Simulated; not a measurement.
# ZrOs, r2SCAN: a self-consistent calculation at fixed positions

Program: an electronic-structure code (development build), plane waves with its own PAW datasets. The cell is a known structure type with other elements put in, at an estimated volume. It was generated, and needn't be a real material.

## Input

Lengths are in Å, energies in eV and positions fractional. Keys for the starting density, mixing and convergence are left out.

```yaml
crystal:
  lattice:
    - [0.0, 2.48785108, 2.48785108]
    - [2.48785108, 0.0, 2.48785108]
    - [2.48785108, 2.48785108, 0.0]
  atoms:
    - { symbol: Zr, position: [0.0, 0.0, 0.0] }
    - { symbol: Os, position: [0.5, 0.5, 0.5] }
kpoints:
  mp_grid: { grid: [6, 6, 6], shift: [0.0, 0.0, 0.0] }
magnetization:
  spin_polarized: false
scf:
  occupations: { method: fermi_dirac }
  lower_state_search: "off"
hamiltonian:
  pseudopotentials: { kind: paw }
  xc: r2scan
basis:
  ecutwfc: 500
```

## Result

- Free energy: -15590.6011 eV per cell, -7795.3005 eV per atom (its zero depends on the PAW datasets)
- Energy extrapolated to zero smearing: -15590.5823 eV per cell
- Valence electrons: 28
- k-points at the start of the run: 16
- Spin: not polarised

Electrons near each atom are the smooth valence density's integral over a sphere (radii in Å: Zr 1.40, Os 1.40). The spheres may overlap, only waves up to 11 Å⁻¹ are summed, and the values aren't ionic charges.

| Atom | Electrons |
|---|---|
| Zr 1 | 10.99 |
| Os 2 | 15.65 |

Long-wave Fourier components of the smooth valence density, as its integral over the cell times exp(-iG·r), in electrons:

| h k l | d, Å | Re | Im |
|---|---|---|---|
| 0 0 1 | 2.873 | -3.14 | 0.00 |
| 0 1 0 | 2.873 | -3.14 | 0.00 |
| 1 0 0 | 2.873 | -3.14 | 0.00 |
| 1 1 1 | 2.873 | -3.14 | 0.00 |
| 0 1 1 | 2.488 | 12.0 | 0.00 |
| 1 0 1 | 2.488 | 12.0 | 0.00 |
| 1 1 0 | 2.488 | 12.0 | 0.00 |
| 1 2 1 | 1.759 | 6.24 | 0.00 |
| 2 1 1 | 1.759 | 6.24 | 0.00 |
| 0 1 -1 | 1.759 | 6.24 | 0.00 |
| 1 0 -1 | 1.759 | 6.24 | 0.00 |
| 1 1 2 | 1.759 | 6.24 | 0.00 |
| 1 -1 0 | 1.759 | 6.24 | 0.00 |
| 0 1 2 | 1.500 | -1.13 | 0.00 |

This state isn't known to be the ground state.
